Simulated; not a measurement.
# ScB, PBE: a self-consistent calculation at fixed positions

Program: an electronic-structure code (development build), plane waves with its own PAW datasets. The cell is a known structure type with other elements put in, then strained and with its atoms displaced. It was generated, and needn't be a real material.

## Input

Lengths are in Å, energies in eV and positions fractional. Keys for the starting density, mixing and convergence are left out.

```yaml
crystal:
  lattice:
    - [-0.002814, 2.357989, 2.342083]
    - [2.367379, -0.012024, 2.351293]
    - [2.361558, 2.361378, -0.006203]
  atoms:
    - { symbol: Sc, position: [0.987482, 0.986519, 0.026095] }
    - { symbol: B, position: [0.508463, 0.462301, 0.515699] }
kpoints:
  mp_grid: { grid: [7, 7, 7], shift: [0.0, 0.0, 0.0] }
magnetization:
  spin_polarized: false
scf:
  occupations: { method: fermi_dirac }
  lower_state_search: "off"
hamiltonian:
  pseudopotentials: { kind: paw }
  xc: pbe
basis:
  ecutwfc: 420
```

## Result

- Free energy: -2291.1315 eV per cell, -1145.5658 eV per atom (its zero depends on the PAW datasets)
- Energy extrapolated to zero smearing: -2291.0900 eV per cell
- Valence electrons: 14
- k-points at the start of the run: 172
- Spin: not polarised

Electrons near each atom are the smooth valence density's integral over a sphere (radii in Å: Sc 1.40, B 1.15). The spheres may overlap, only waves up to 11 Å⁻¹ are summed, and the values aren't ionic charges.

| Atom | Electrons |
|---|---|
| Sc 1 | 9.95 |
| B 2 | 2.72 |

Long-wave Fourier components of the smooth valence density, as its integral over the cell times exp(-iG·r), in electrons:

| h k l | d, Å | Re | Im |
|---|---|---|---|
| 0 1 0 | 2.736 | 4.69 | 0.21 |
| 0 0 1 | 2.727 | 4.59 | -0.84 |
| 1 0 0 | 2.722 | 4.64 | 0.53 |
| 1 1 1 | 2.717 | 4.66 | -0.11 |
| 0 1 1 | 2.366 | 5.82 | -0.25 |
| 1 0 1 | 2.366 | 5.81 | -0.56 |
| 1 1 0 | 2.350 | 5.70 | 0.96 |
| 1 -1 0 | 1.676 | 3.22 | -0.07 |
| 0 1 -1 | 1.673 | 3.11 | 0.81 |
| 1 1 2 | 1.670 | 3.17 | -0.50 |
| 1 2 1 | 1.668 | 3.18 | 0.31 |
| 1 0 -1 | 1.666 | 3.10 | 0.73 |
| 2 1 1 | 1.662 | 3.17 | 0.24 |
| 1 -1 1 | 1.430 | 2.10 | -0.35 |

This state isn't known to be the ground state.
